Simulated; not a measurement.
# Cr6Os2, a composed functional: a self-consistent calculation at fixed positions

Program: an electronic-structure code (development build), plane waves with its own PAW datasets. The cell is strained, with displaced atoms. It was generated, and needn't be a real material.

## Input

Lengths are in Å, energies in eV and positions fractional. Keys for the starting density, mixing and convergence are left out.

```yaml
crystal:
  lattice:
    - [4.757588, -0.021608, -0.014475]
    - [-0.021608, 4.673162, -0.000633]
    - [-0.014475, -0.000633, 4.807241]
  atoms:
    - { symbol: Cr, position: [0.285058, 0.973197, 0.467211] }
    - { symbol: Cr, position: [0.5164, 0.784601, 0.997105] }
    - { symbol: Cr, position: [0.726006, 0.00105, 0.553502] }
    - { symbol: Cr, position: [0.53256, 0.277308, 0.033407] }
    - { symbol: Cr, position: [0.027366, 0.530592, 0.76611] }
    - { symbol: Cr, position: [0.995422, 0.536365, 0.266124] }
    - { symbol: Os, position: [0.008567, 0.019692, 0.047095] }
    - { symbol: Os, position: [0.542338, 0.559238, 0.477907] }
kpoints:
  mp_grid: { grid: [4, 4, 4], shift: [0.0, 0.0, 0.5] }
magnetization:
  spin_polarized: false
scf:
  occupations: { method: gaussian, width: 0.0143 }
  lower_state_search: "off"
hamiltonian:
  pseudopotentials: { kind: paw }
  xc: { exchange: { rpw86: 0.34, rpbe: 0.66 }, correlation: lda }
basis:
  ecutwfc: 420
```

## Result

- Free energy: -43494.7752 eV per cell, -5436.8469 eV per atom (its zero depends on the PAW datasets)
- Energy extrapolated to zero smearing: -43494.7741 eV per cell
- Valence electrons: 116
- k-points at the start of the run: 32
- Spin: not polarised

Electrons near each atom are the smooth valence density's integral over a sphere (radii in Å: Cr 1.40, Os 1.40). The spheres may overlap, only waves up to 11 Å⁻¹ are summed, and the values aren't ionic charges.

| Atom | Electrons |
|---|---|
| Cr 1 | 14.11 |
| Cr 2 | 13.92 |
| Cr 3 | 14.07 |
| Cr 4 | 13.78 |
| Cr 5 | 13.60 |
| Cr 6 | 13.93 |
| Os 7 | 15.09 |
| Os 8 | 15.34 |

Long-wave Fourier components of the smooth valence density, as its integral over the cell times exp(-iG·r), in electrons:

| h k l | d, Å | Re | Im |
|---|---|---|---|
| 0 0 1 | 4.807 | 0.22 | -6.23 |
| 1 0 0 | 4.757 | -3.79 | 4.72 |
| 0 1 0 | 4.673 | 1.65 | 9.71 |
| 1 0 -1 | 3.392 | 6.00 | -0.18 |
| 1 0 1 | 3.371 | 0.52 | 0.01 |
| 0 1 -1 | 3.351 | 1.49 | -6.40 |
| 0 1 1 | 3.350 | -1.30 | -6.40 |
| 1 -1 0 | 3.349 | -6.71 | -0.46 |
| 1 1 0 | 3.319 | -2.82 | -2.47 |
| 1 -1 -1 | 2.753 | 11.4 | 3.35 |
| 1 -1 1 | 2.743 | -5.31 | -3.76 |
| 1 1 -1 | 2.737 | 8.69 | 7.62 |
| 1 1 1 | 2.725 | -2.00 | -0.28 |
| 0 0 2 | 2.404 | 25.6 | -3.47 |

This state isn't known to be the ground state.
